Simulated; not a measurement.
# Ge2Li4, HSE06: a self-consistent calculation at fixed positions

Program: an electronic-structure code (development build), plane waves with its own PAW datasets. The cell is a known structure type with other elements put in, at an estimated volume. It was generated, and needn't be a real material.

## Input

Lengths are in Å, energies in eV and positions fractional. Keys for the starting density, mixing and convergence are left out.

```yaml
crystal:
  lattice:
    - [2.280979, 3.95077, 0.0]
    - [-2.280979, 3.95077, 0.0]
    - [0.0, 0.0, 5.940404]
  atoms:
    - { symbol: Ge, position: [0.3333, 0.3334, 0.276] }
    - { symbol: Ge, position: [0.6666, 0.6667, 0.776] }
    - { symbol: Li, position: [0.0, 0.0, 0.028] }
    - { symbol: Li, position: [0.0, 0.0, 0.528] }
    - { symbol: Li, position: [0.3333, 0.3334, 0.796] }
    - { symbol: Li, position: [0.6666, 0.6667, 0.296] }
kpoints:
  mp_grid: { grid: [3, 3, 2], shift: [0, 0, 0] }
magnetization:
  spin_polarized: false
scf:
  occupations: { method: fermi_dirac, width: 0.1443 }
hamiltonian:
  pseudopotentials: { kind: paw }
  xc: hse06
basis:
  ecutwfc: 420
```

## Result

The hybrid ran on the mesh above. Its free energy and density were then corrected to a 5×5×3 mesh, by adding the change that a PBE run showed between the two meshes.

- Free energy: -9411.7898 eV per cell, -1568.6316 eV per atom (its zero depends on the PAW datasets)
- Valence electrons: 40
- k-points at the start of the run: 8
- Spin: not polarised

Electrons near each atom are the smooth valence density's integral over a sphere (radii in Å: Ge 1.40, Li 1.40). The spheres may overlap, only waves up to 11 Å⁻¹ are summed, and the values aren't ionic charges.

| Atom | Electrons |
|---|---|
| Ge 1 | 12.61 |
| Ge 2 | 12.61 |
| Li 3 | 2.57 |
| Li 4 | 2.57 |
| Li 5 | 2.81 |
| Li 6 | 2.81 |

Long-wave Fourier components of the smooth valence density, as its integral over the cell times exp(-iG·r), in electrons:

| h k l | d, Å | Re | Im |
|---|---|---|---|
| 0 1 0 | 3.951 | -8.93 | 0.00 |
| 1 0 0 | 3.951 | -8.93 | 0.00 |
| 1 1 0 | 3.951 | -8.92 | 0.00 |
| 0 1 1 | 3.290 | -14.1 | 1.90 |
| 0 1 -1 | 3.290 | 14.1 | 1.89 |
| 1 0 1 | 3.290 | -14.1 | 1.89 |
| 1 0 -1 | 3.290 | 14.1 | 1.90 |
| 1 1 1 | 3.290 | 14.1 | -1.89 |
| 1 1 -1 | 3.290 | -14.1 | -1.89 |
| 0 0 2 | 2.970 | -17.9 | 6.93 |
| 0 1 2 | 2.374 | 12.3 | -4.67 |
| 0 1 -2 | 2.374 | 12.3 | 4.67 |
| 1 0 2 | 2.374 | 12.3 | -4.67 |
| 1 0 -2 | 2.374 | 12.3 | 4.67 |

This state isn't known to be the ground state.
